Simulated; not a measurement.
# Rb3Cl6Sc, a composed functional: a self-consistent calculation at fixed positions

Program: an electronic-structure code (development build), plane waves with its own PAW datasets. The cell is a slab in vacuum. It was generated, and needn't be a real material.

## Input

Lengths are in Å, energies in eV and positions fractional. Keys for the starting density, mixing and convergence are left out.

```yaml
crystal:
  lattice:
    - [7.35915, 0.0, 0.0]
    - [0.138457, 10.497866, 0.0]
    - [0.0, 0.0, 11.142923]
  atoms:
    - { symbol: Rb, position: [0.588979, 0.34736, 0.04329] }
    - { symbol: Rb, position: [0.646189, 0.874361, 0.089627] }
    - { symbol: Rb, position: [0.10986, 0.648675, 0.072185] }
    - { symbol: Cl, position: [0.914188, 0.117472, 0.231728] }
    - { symbol: Cl, position: [0.0495, 0.883743, 0.087062] }
    - { symbol: Cl, position: [0.859785, 0.63036, 0.269529] }
    - { symbol: Cl, position: [0.104215, 0.327719, 0.048052] }
    - { symbol: Cl, position: [0.364583, 0.594982, 0.289919] }
    - { symbol: Cl, position: [0.341539, 0.125185, 0.243703] }
    - { symbol: Sc, position: [0.104743, 0.112921, 0.075892] }
kpoints:
  mp_grid: { grid: [3, 2, 1], shift: [0.0, 0.5, 0.0] }
magnetization:
  spin_polarized: false
scf:
  occupations: { method: fermi_dirac, width: 0.0203 }
  lower_state_search: "off"
hamiltonian:
  pseudopotentials: { kind: paw }
  xc: { exchange: slater, correlation: pbe }
basis:
  ecutwfc: 420
```

## Result

- Free energy: -17618.7193 eV per cell, -1761.8719 eV per atom (its zero depends on the PAW datasets)
- Energy extrapolated to zero smearing: -17618.7141 eV per cell
- Valence electrons: 80
- k-points at the start of the run: 3
- Spin: not polarised

Electrons near each atom are the smooth valence density's integral over a sphere (radii in Å: Rb 1.40, Cl 1.28, Sc 1.40). The spheres may overlap, only waves up to 11 Å⁻¹ are summed, and the values aren't ionic charges.

| Atom | Electrons |
|---|---|
| Rb 1 | 7.40 |
| Rb 2 | 7.43 |
| Rb 3 | 7.57 |
| Cl 4 | 6.19 |
| Cl 5 | 6.26 |
| Cl 6 | 6.09 |
| Cl 7 | 6.20 |
| Cl 8 | 6.06 |
| Cl 9 | 6.09 |
| Sc 10 | 9.82 |

Long-wave Fourier components of the smooth valence density, as its integral over the cell times exp(-iG·r), in electrons:

| h k l | d, Å | Re | Im |
|---|---|---|---|
| 0 0 1 | 11.143 | 41.5 | -47.9 |
| 0 1 0 | 10.498 | 4.91 | -2.60 |
| 0 1 1 | 7.641 | 7.75 | -9.47 |
| 0 1 -1 | 7.641 | 5.47 | -1.33 |
| 1 0 0 | 7.359 | 15.5 | -8.63 |
| 1 0 1 | 6.140 | 8.18 | -13.0 |
| 1 0 -1 | 6.140 | 17.0 | 2.91 |
| 1 1 0 | 6.063 | 1.50 | 0.60 |
| 1 -1 0 | 5.989 | 12.1 | -0.67 |
| 0 0 2 | 5.572 | 2.93 | -28.6 |
| 1 1 1 | 5.326 | 0.79 | 1.08 |
| 1 1 -1 | 5.326 | 2.02 | 0.92 |
| 1 -1 1 | 5.275 | 6.30 | -8.84 |
| 1 -1 -1 | 5.275 | 6.30 | 6.84 |

This state isn't known to be the ground state.
